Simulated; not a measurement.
# Sc3NIn, revPBE: a self-consistent calculation at fixed positions

Program: an electronic-structure code (development build), plane waves with its own PAW datasets. The cell is a crystal's, with a point defect. It was generated, and needn't be a real material.

## Input

Lengths are in Å, energies in eV and positions fractional. Keys for the starting density, mixing and convergence are left out.

```yaml
crystal:
  lattice:
    - [4.401208, -0.019995, -0.035641]
    - [-0.019995, 4.363736, -0.016942]
    - [-0.035641, -0.016942, 4.459045]
  atoms:
    - { symbol: Sc, position: [0.01862, 0.001946, 0.018185] }
    - { symbol: "N", position: [0.474616, 0.492351, 0.504373] }
    - { symbol: Sc, position: [0.527816, 0.474629, 0.972663] }
    - { symbol: Sc, position: [0.011838, 0.510011, 0.482895] }
    - { symbol: In, position: [0.484624, 0.965876, 0.504212] }
kpoints:
  mp_grid: { grid: [4, 4, 4], shift: [0.0, 0.0, 0.5] }
magnetization:
  spin_polarized: false
scf:
  occupations: { method: methfessel_paxton, width: 0.0185 }
  lower_state_search: "off"
hamiltonian:
  pseudopotentials: { kind: paw }
  xc: revpbe
basis:
  ecutwfc: 420
```

## Result

- Free energy: -12406.4077 eV per cell, -2481.2815 eV per atom (its zero depends on the PAW datasets)
- Energy extrapolated to zero smearing: -12406.4076 eV per cell
- Valence electrons: 51
- k-points at the start of the run: 32
- Spin: not polarised

Electrons near each atom are the smooth valence density's integral over a sphere (radii in Å: Sc 1.40, N 1.02, In 1.40). The spheres may overlap, only waves up to 11 Å⁻¹ are summed, and the values aren't ionic charges.

| Atom | Electrons |
|---|---|
| Sc 1 | 9.63 |
| N 2 | 4.98 |
| Sc 3 | 9.82 |
| Sc 4 | 9.89 |
| In 5 | 11.84 |

Long-wave Fourier components of the smooth valence density, as its integral over the cell times exp(-iG·r), in electrons:

| h k l | d, Å | Re | Im |
|---|---|---|---|
| 0 0 1 | 4.458 | -5.98 | -0.03 |
| 1 0 0 | 4.401 | -5.65 | -1.76 |
| 0 1 0 | 4.364 | -2.70 | 1.01 |
| 1 0 -1 | 3.158 | 5.20 | 5.12 |
| 0 1 -1 | 3.131 | 2.28 | -1.93 |
| 1 -1 0 | 3.113 | 1.82 | -1.41 |
| 1 0 1 | 3.107 | 4.56 | -0.67 |
| 0 1 1 | 3.106 | 2.63 | -4.05 |
| 1 1 0 | 3.084 | 2.49 | -1.64 |
| 1 -1 -1 | 2.559 | 19.1 | -4.28 |
| 1 1 -1 | 2.557 | 19.2 | -1.02 |
| 1 -1 1 | 2.545 | 19.4 | -2.68 |
| 1 1 1 | 2.517 | 19.0 | 0.62 |
| 0 0 2 | 2.229 | 21.6 | 1.08 |

This state isn't known to be the ground state.
